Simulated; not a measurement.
# V2Ni4, a composed functional: a self-consistent calculation at fixed positions

Program: an electronic-structure code (development build), plane waves with its own PAW datasets. The cell is a crystal's, with a point defect. It was generated, and needn't be a real material.

## Input

Lengths are in Å, energies in eV and positions fractional. Keys for the starting density, mixing and convergence are left out.

```yaml
crystal:
  lattice:
    - [2.600845, -0.058144, 3.54931]
    - [2.488808, 0.040595, -3.468526]
    - [1.231304, 3.987102, -1.787409]
  atoms:
    - { symbol: V, position: [0.991898, 0.998591, 0.015356] }
    - { symbol: Ni, position: [0.481123, 0.450269, 0.056373] }
    - { symbol: V, position: [0.505053, 0.109621, 0.675317] }
    - { symbol: Ni, position: [0.980105, 0.693768, 0.663112] }
    - { symbol: Ni, position: [0.07131, 0.374322, 0.399062] }
    - { symbol: Ni, position: [0.497578, 0.850928, 0.315131] }
kpoints:
  mp_grid: { grid: [3, 3, 3], shift: [0, 0, 0] }
magnetization:
  spin_polarized: false
scf:
  occupations: { method: fermi_dirac, width: 0.051 }
hamiltonian:
  pseudopotentials: { kind: paw }
  xc: { exchange: pbe, correlation: pbe, exx: { coeff: 0.072 } }
basis:
  ecutwfc: 420
```

## Result

The hybrid ran on the mesh above. Its free energy and density were then corrected to a 4×5×5 mesh, by adding the change that a PBE run showed between the two meshes.

- Free energy: -29180.2446 eV per cell, -4863.3741 eV per atom (its zero depends on the PAW datasets)
- Valence electrons: 98
- k-points at the start of the run: 14
- Spin: not polarised

Electrons near each atom are the smooth valence density's integral over a sphere (radii in Å: V 1.40, Ni 1.38). The spheres may overlap, only waves up to 11 Å⁻¹ are summed, and the values aren't ionic charges.

| Atom | Electrons |
|---|---|
| V 1 | 12.49 |
| Ni 2 | 17.98 |
| V 3 | 12.53 |
| Ni 4 | 17.92 |
| Ni 5 | 18.08 |
| Ni 6 | 18.17 |

Long-wave Fourier components of the smooth valence density, as the integral over the cell of the density times exp(-iG·r), in electrons:

| h k l | d, Å | Re | Im |
|---|---|---|---|
| 1 0 0 | 4.182 | -1.54 | -6.00 |
| 0 0 1 | 3.966 | -6.58 | -7.38 |
| 0 1 1 | 3.628 | -2.92 | -0.72 |
| 0 1 0 | 3.596 | -4.13 | 4.81 |
| 1 -1 -1 | 3.240 | -0.19 | -3.82 |
| 1 -1 0 | 3.175 | -0.69 | 3.13 |
| 1 0 -1 | 2.909 | -6.30 | -10.5 |
| 1 0 1 | 2.847 | -17.8 | 15.8 |
| 1 1 0 | 2.427 | -11.3 | 6.91 |
| 1 1 1 | 2.418 | 11.5 | 3.99 |
| 0 1 2 | 2.226 | -5.11 | -11.2 |
| 0 1 -1 | 2.204 | 2.86 | -6.72 |
| 1 -1 -2 | 2.139 | 51.9 | 13.3 |
| 1 -2 -1 | 2.099 | -0.71 | 14.6 |

This state isn't known to be the ground state. Spin polarisation was switched off, and a magnetic state may lie much lower.
